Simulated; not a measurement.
# ReRb2Lu6, r2SCAN: a self-consistent calculation at fixed positions

Program: an electronic-structure code (development build), plane waves with its own PAW datasets. The cell is a known structure type with other elements put in, at an estimated volume. It was generated, and needn't be a real material.

## Input

Lengths are in Å, energies in eV and positions fractional. Keys for the starting density, mixing and convergence are left out.

```yaml
crystal:
  lattice:
    - [4.213656, 7.298263, 0.0]
    - [-4.213656, 7.298263, 0.0]
    - [0.0, 0.0, 6.556912]
  atoms:
    - { symbol: Re, position: [0.0, 0.0, 0.0] }
    - { symbol: Rb, position: [0.6667, 0.6666, 0.703] }
    - { symbol: Rb, position: [0.3333, 0.3334, 0.297] }
    - { symbol: Lu, position: [0.3126, 0.8437, 0.2324] }
    - { symbol: Lu, position: [0.8437, 0.3126, 0.2324] }
    - { symbol: Lu, position: [0.8437, 0.8437, 0.2324] }
    - { symbol: Lu, position: [0.1563, 0.1563, 0.7676] }
    - { symbol: Lu, position: [0.1563, 0.6874, 0.7676] }
    - { symbol: Lu, position: [0.6874, 0.1563, 0.7676] }
kpoints:
  mp_grid: { grid: [3, 3, 3], shift: [0.0, 0.0, 0.5] }
magnetization:
  spin_polarized: false
scf:
  occupations: { method: fermi_dirac }
  lower_state_search: "off"
hamiltonian:
  pseudopotentials: { kind: paw }
  xc: r2scan
basis:
  ecutwfc: 500
```

## Result

- Free energy: -105893.3344 eV per cell, -11765.9260 eV per atom (its zero depends on the PAW datasets)
- Energy extrapolated to zero smearing: -105893.1610 eV per cell
- Valence electrons: 183
- k-points at the start of the run: 10
- Spin: not polarised

Electrons near each atom are the smooth valence density's integral over a sphere (radii in Å: Re 1.40, Rb 1.40, Lu 1.40). The spheres may overlap, only waves up to 11 Å⁻¹ are summed, and the values aren't ionic charges.

| Atom | Electrons |
|---|---|
| Re 1 | 13.91 |
| Rb 2 | 7.48 |
| Rb 3 | 7.48 |
| Lu 4 | 22.70 |
| Lu 5 | 22.70 |
| Lu 6 | 22.70 |
| Lu 7 | 22.70 |
| Lu 8 | 22.70 |
| Lu 9 | 22.70 |

Long-wave Fourier components of the smooth valence density, as its integral over the cell times exp(-iG·r), in electrons:

| h k l | d, Å | Re | Im |
|---|---|---|---|
| 0 1 0 | 7.298 | 39.6 | 0.00 |
| 1 0 0 | 7.298 | 39.6 | 0.00 |
| 1 1 0 | 7.298 | 39.6 | 0.00 |
| 0 0 1 | 6.557 | 24.1 | 0.00 |
| 0 1 1 | 4.878 | 37.6 | 0.00 |
| 0 1 -1 | 4.878 | -2.99 | 0.00 |
| 1 0 1 | 4.878 | 37.6 | 0.00 |
| 1 0 -1 | 4.878 | -2.99 | 0.00 |
| 1 1 1 | 4.878 | -2.99 | 0.00 |
| 1 1 -1 | 4.878 | 37.6 | 0.00 |
| 1 -1 0 | 4.214 | -15.7 | 0.00 |
| 1 2 0 | 4.214 | -15.7 | 0.00 |
| 2 1 0 | 4.214 | -15.7 | 0.00 |
| 0 2 0 | 3.649 | -50.6 | 0.00 |

This state isn't known to be the ground state.
